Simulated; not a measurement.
# K2Ti2P2F2, r2SCAN +U: a self-consistent calculation at fixed positions

Program: an electronic-structure code (development build), plane waves with its own PAW datasets. The cell is a known structure type with other elements put in, at an estimated volume. It was generated, and needn't be a real material.

## Input

Lengths are in Å, energies in eV and positions fractional. Keys for the starting density, mixing and convergence are left out.

```yaml
crystal:
  lattice:
    - [4.15786626, 0.0, 0.0]
    - [0.0, 4.15786626, 0.0]
    - [0.0, 0.0, 9.45532617]
  atoms:
    - { symbol: K, position: [0.25, 0.25, 0.33343] }
    - { symbol: K, position: [0.75, 0.75, 0.66657] }
    - { symbol: Ti, position: [0.25, 0.75, 0.0], spin: 1.0 }
    - { symbol: Ti, position: [0.75, 0.25, 0.0], spin: 1.0 }
    - { symbol: P, position: [0.75, 0.75, 0.1444] }
    - { symbol: P, position: [0.25, 0.25, 0.8556] }
    - { symbol: F, position: [0.25, 0.75, 0.5] }
    - { symbol: F, position: [0.75, 0.25, 0.5] }
kpoints:
  mp_grid: { grid: [4, 4, 2], shift: [0.0, 0.0, 0.0] }
magnetization:
  spin_polarized: true
scf:
  occupations: { method: fermi_dirac }
hamiltonian:
  pseudopotentials: { kind: paw }
  xc: r2scan
  hubbard:
    projectors: all-electron-ortho-atomic
    sites: [{ species: Ti, l: d, u_eff: 2.39 }]
basis:
  ecutwfc: 500
```

## Result

- Free energy: -11233.3262 eV per cell, -1404.1658 eV per atom (its zero depends on the PAW datasets)
- Energy extrapolated to zero smearing: -11233.2770 eV per cell
- Valence electrons: 66
- k-points at the start of the run: 20 (the crystal's symmetry wasn't imposed)
- Spin: collinear
- Total spin moment of the cell: about -0.3 μB

Electrons near each atom are the smooth valence density's integral over a sphere (radii in Å: K 1.40, Ti 1.40, P 1.39, F 0.96). The spheres may overlap, only waves up to 11 Å⁻¹ are summed, and the values aren't ionic charges. The spin moments are the program's own, from other spheres that don't overlap.

| Atom | Electrons | Spin moment, μB |
|---|---|---|
| K 1 | 7.88 | 0.00 |
| K 2 | 7.88 | 0.00 |
| Ti 3 | 10.92 | 0.49 |
| Ti 4 | 10.92 | -0.49 |
| P 5 | 4.69 | 0.00 |
| P 6 | 4.69 | 0.00 |
| F 7 | 6.65 | -0.15 |
| F 8 | 6.65 | -0.15 |

Long-wave Fourier components of the smooth valence density, as its integral over the cell times exp(-iG·r), in electrons:

| h k l | d, Å | Re | Im |
|---|---|---|---|
| 0 0 1 | 9.455 | 5.64 | 0.00 |
| 0 0 2 | 4.728 | 23.8 | 0.00 |
| 0 1 1 | 3.806 | -6.26 | 0.00 |
| 0 1 -1 | 3.806 | 6.26 | 0.00 |
| 1 0 1 | 3.806 | -6.26 | 0.00 |
| 1 0 -1 | 3.806 | 6.26 | 0.00 |
| 0 0 3 | 3.152 | 10.8 | 0.00 |
| 0 1 2 | 3.122 | 13.0 | 0.00 |
| 0 1 -2 | 3.122 | -13.0 | 0.00 |
| 1 0 2 | 3.122 | 13.0 | 0.00 |
| 1 0 -2 | 3.122 | -13.0 | 0.00 |
| 1 1 0 | 2.940 | 11.7 | 0.00 |
| 1 -1 0 | 2.940 | -11.7 | 0.00 |
| 1 1 1 | 2.808 | 5.63 | 0.00 |

This state isn't known to be the ground state.
